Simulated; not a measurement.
# SnHg2Cl6, r2SCAN: a self-consistent calculation at fixed positions

Program: an electronic-structure code (development build), plane waves with its own PAW datasets. The cell is a known structure type with other elements put in, at an estimated volume. It was generated, and needn't be a real material.

## Input

Lengths are in Å, energies in eV and positions fractional. Keys for the starting density, mixing and convergence are left out.

```yaml
crystal:
  lattice:
    - [0.0, 4.77255, 4.77255]
    - [4.77255, 0.0, 4.77255]
    - [4.77255, 4.77255, 0.0]
  atoms:
    - { symbol: Sn, position: [0.0, 0.0, 0.0] }
    - { symbol: Hg, position: [0.25, 0.25, 0.25] }
    - { symbol: Hg, position: [0.75, 0.75, 0.75] }
    - { symbol: Cl, position: [0.76, 0.24, 0.24] }
    - { symbol: Cl, position: [0.24, 0.76, 0.24] }
    - { symbol: Cl, position: [0.24, 0.76, 0.76] }
    - { symbol: Cl, position: [0.76, 0.24, 0.76] }
    - { symbol: Cl, position: [0.24, 0.24, 0.76] }
    - { symbol: Cl, position: [0.76, 0.76, 0.24] }
kpoints:
  mp_grid: { grid: [3, 3, 3], shift: [0.0, 0.0, 0.0] }
magnetization:
  spin_polarized: false
scf:
  occupations: { method: tetrahedron }
  lower_state_search: "off"
hamiltonian:
  pseudopotentials: { kind: paw }
  xc: r2scan
basis:
  ecutwfc: 500
```

## Result

- Free energy: -40200.6901 eV per cell, -4466.7433 eV per atom (its zero depends on the PAW datasets)
- Valence electrons: 96
- k-points at the start of the run: 4
- Spin: not polarised

Electrons near each atom are the smooth valence density's integral over a sphere (radii in Å: Sn 1.40, Hg 1.40, Cl 1.28). The spheres may overlap, only waves up to 11 Å⁻¹ are summed, and the values aren't ionic charges.

| Atom | Electrons |
|---|---|
| Sn 1 | 12.82 |
| Hg 2 | 18.29 |
| Hg 3 | 18.29 |
| Cl 4 | 6.29 |
| Cl 5 | 6.29 |
| Cl 6 | 6.29 |
| Cl 7 | 6.29 |
| Cl 8 | 6.29 |
| Cl 9 | 6.29 |

Long-wave Fourier components of the smooth valence density, as its integral over the cell times exp(-iG·r), in electrons:

| h k l | d, Å | Re | Im |
|---|---|---|---|
| 0 0 1 | 5.511 | 13.5 | 0.00 |
| 0 1 0 | 5.511 | 13.5 | 0.00 |
| 1 0 0 | 5.511 | 13.5 | 0.00 |
| 1 1 1 | 5.511 | 13.5 | 0.00 |
| 0 1 1 | 4.773 | -11.0 | 0.00 |
| 1 0 1 | 4.773 | -11.0 | 0.00 |
| 1 1 0 | 4.773 | -11.0 | 0.00 |
| 0 1 -1 | 3.375 | 28.0 | 0.00 |
| 1 0 -1 | 3.375 | 28.0 | 0.00 |
| 1 1 2 | 3.375 | 28.0 | 0.00 |
| 1 2 1 | 3.375 | 28.0 | 0.00 |
| 1 -1 0 | 3.375 | 28.0 | 0.00 |
| 2 1 1 | 3.375 | 28.0 | 0.00 |
| 0 1 2 | 2.878 | 7.37 | 0.00 |

This state isn't known to be the ground state.
